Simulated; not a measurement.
# AuGd2Si4Al6, BLYP: a self-consistent calculation at fixed positions

Program: an electronic-structure code (development build), plane waves with its own PAW datasets. The cell is strained, with displaced atoms. It was generated, and needn't be a real material.

## Input

Lengths are in Å, energies in eV and positions fractional. Keys for the starting density, mixing and convergence are left out.

```yaml
crystal:
  lattice:
    - [4.229576, 0.013131, -0.006249]
    - [-2.103416, 3.66271, 0.004039]
    - [-2.136239, 1.220793, 17.075552]
  atoms:
    - { symbol: Au, position: [0.024891, 0.969985, 0.996564] }
    - { symbol: Gd, position: [0.454362, 0.57196, 0.301531] }
    - { symbol: Gd, position: [0.580584, 0.435855, 0.705296] }
    - { symbol: Si, position: [0.18173, 0.851334, 0.413203] }
    - { symbol: Si, position: [0.913809, 0.139183, 0.594625] }
    - { symbol: Si, position: [0.794827, 0.24735, 0.191167] }
    - { symbol: Si, position: [0.296622, 0.774523, 0.822982] }
    - { symbol: Al, position: [0.741769, 0.182421, 0.437096] }
    - { symbol: Al, position: [0.144058, 0.749061, 0.530976] }
    - { symbol: Al, position: [0.671698, 0.368317, 0.032705] }
    - { symbol: Al, position: [0.269616, 0.678887, 0.950264] }
    - { symbol: Al, position: [0.057808, 0.003916, 0.137452] }
    - { symbol: Al, position: [0.846103, 0.041778, 0.835868] }
kpoints:
  mp_grid: { grid: [5, 5, 1], shift: [0.5, 0.5, 0.5] }
magnetization:
  spin_polarized: false
scf:
  occupations: { method: fermi_dirac }
  lower_state_search: "off"
hamiltonian:
  pseudopotentials: { kind: paw }
  xc: blyp
basis:
  ecutwfc: 420
```

## Result

- Free energy: -37669.9384 eV per cell, -2897.6876 eV per atom (its zero depends on the PAW datasets)
- Energy extrapolated to zero smearing: -37669.5923 eV per cell
- Valence electrons: 89
- k-points at the start of the run: 13
- Spin: not polarised

Electrons near each atom are the smooth valence density's integral over a sphere (radii in Å: Au 1.40, Gd 1.40, Si 1.40, Al 1.40). The spheres may overlap, only waves up to 11 Å⁻¹ are summed, and the values aren't ionic charges.

| Atom | Electrons |
|---|---|
| Au 1 | 18.45 |
| Gd 2 | 15.85 |
| Gd 3 | 15.83 |
| Si 4 | 3.94 |
| Si 5 | 3.36 |
| Si 6 | 3.47 |
| Si 7 | 3.83 |
| Al 8 | 2.38 |
| Al 9 | 2.45 |
| Al 10 | 2.51 |
| Al 11 | 2.73 |
| Al 12 | 2.29 |
| Al 13 | 2.41 |

Long-wave Fourier components of the smooth valence density, as its integral over the cell times exp(-iG·r), in electrons:

| h k l | d, Å | Re | Im |
|---|---|---|---|
| 0 0 1 | 17.072 | 8.20 | 0.68 |
| 0 0 2 | 8.536 | -4.50 | 3.22 |
| 0 0 3 | 5.691 | 32.2 | -0.95 |
| 0 0 4 | 4.268 | 21.1 | 0.80 |
| 1 0 0 | 3.664 | -5.29 | 0.09 |
| 0 1 0 | 3.660 | -5.00 | 3.20 |
| 1 -1 -1 | 3.646 | -6.23 | -3.35 |
| 1 0 -1 | 3.638 | 24.9 | -2.74 |
| 0 1 1 | 3.632 | 24.9 | 2.25 |
| 1 -1 0 | 3.617 | 23.3 | -5.01 |
| 1 0 1 | 3.530 | 10.6 | -1.55 |
| 0 1 -1 | 3.527 | 10.5 | 1.95 |
| 1 -1 -2 | 3.517 | 7.46 | -4.09 |
| 1 0 -2 | 3.461 | 22.5 | -2.48 |

This state isn't known to be the ground state.
